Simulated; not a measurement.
# Pb2Tl4Zr2S8, PBE: a self-consistent calculation at fixed positions

Program: an electronic-structure code (development build), plane waves with its own PAW datasets. The cell is strained, with displaced atoms. It was generated, and needn't be a real material.

## Input

Lengths are in Å, energies in eV and positions fractional. Keys for the starting density, mixing and convergence are left out.

```yaml
crystal:
  lattice:
    - [-0.152548, 8.117223, 0.007819]
    - [7.960288, -4.202124, 0.085252]
    - [2.179486, -0.047086, -6.343785]
  atoms:
    - { symbol: Pb, position: [0.595377, 0.98504, 0.771746] }
    - { symbol: Pb, position: [0.38556, 0.007928, 0.296486] }
    - { symbol: Tl, position: [0.573715, 0.513856, 0.773047] }
    - { symbol: Tl, position: [0.16192, 0.514123, 0.702913] }
    - { symbol: Tl, position: [0.382083, 0.526972, 0.248088] }
    - { symbol: Tl, position: [0.897116, 0.549701, 0.230658] }
    - { symbol: Zr, position: [0.151285, 0.021876, 0.740925] }
    - { symbol: Zr, position: [0.847271, 0.983185, 0.258061] }
    - { symbol: S, position: [0.240353, 0.237013, 0.99833] }
    - { symbol: S, position: [0.034056, 0.839459, 0.48952] }
    - { symbol: S, position: [0.828362, 0.821731, 0.010279] }
    - { symbol: S, position: [0.004826, 0.166623, 0.512348] }
    - { symbol: S, position: [0.460085, 0.190457, 0.552514] }
    - { symbol: S, position: [0.256608, 0.829252, 0.870966] }
    - { symbol: S, position: [0.547005, 0.789734, 0.450694] }
    - { symbol: S, position: [0.762144, 0.216839, 0.059024] }
kpoints:
  mp_grid: { grid: [3, 3, 3], shift: [0.5, 0.0, 0.5] }
magnetization:
  spin_polarized: false
scf:
  occupations: { method: fermi_dirac }
  lower_state_search: "off"
hamiltonian:
  pseudopotentials: { kind: paw }
  xc: pbe
basis:
  ecutwfc: 420
```

## Result

- Free energy: -85184.0952 eV per cell, -5324.0059 eV per atom (its zero depends on the PAW datasets)
- Energy extrapolated to zero smearing: -85184.0937 eV per cell
- Valence electrons: 152
- k-points at the start of the run: 14
- Spin: not polarised

Electrons near each atom are the smooth valence density's integral over a sphere (radii in Å: Pb 1.40, Tl 1.40, Zr 1.40, S 1.32). The spheres may overlap, only waves up to 11 Å⁻¹ are summed, and the values aren't ionic charges.

| Atom | Electrons |
|---|---|
| Pb 1 | 12.02 |
| Pb 2 | 11.99 |
| Tl 3 | 11.22 |
| Tl 4 | 11.17 |
| Tl 5 | 11.17 |
| Tl 6 | 11.16 |
| Zr 7 | 10.36 |
| Zr 8 | 10.11 |
| S 9 | 5.28 |
| S 10 | 5.41 |
| S 11 | 5.41 |
| S 12 | 5.41 |
| S 13 | 5.50 |
| S 14 | 5.61 |
| S 15 | 5.49 |
| S 16 | 5.26 |

Long-wave Fourier components of the smooth valence density, as its integral over the cell times exp(-iG·r), in electrons:

| h k l | d, Å | Re | Im |
|---|---|---|---|
| 0 1 0 | 7.482 | 15.3 | 6.60 |
| 1 -1 0 | 7.237 | 4.79 | 2.55 |
| 1 0 0 | 7.032 | -7.44 | -8.12 |
| 0 0 1 | 6.368 | -4.39 | 1.64 |
| 0 1 1 | 5.838 | -2.47 | 0.05 |
| 1 -1 -1 | 5.194 | 2.36 | -1.57 |
| 1 0 1 | 5.104 | 11.2 | 2.40 |
| 1 -1 1 | 4.452 | 0.44 | 0.08 |
| 1 0 -1 | 4.412 | -9.36 | 13.0 |
| 1 -2 0 | 4.316 | -6.00 | -5.04 |
| 0 1 -1 | 4.237 | -6.98 | -2.64 |
| 1 1 0 | 4.186 | -4.59 | 4.17 |
| 1 -2 -1 | 4.135 | -5.49 | 8.62 |
| 2 -1 0 | 4.056 | -1.68 | -3.64 |

This state isn't known to be the ground state.
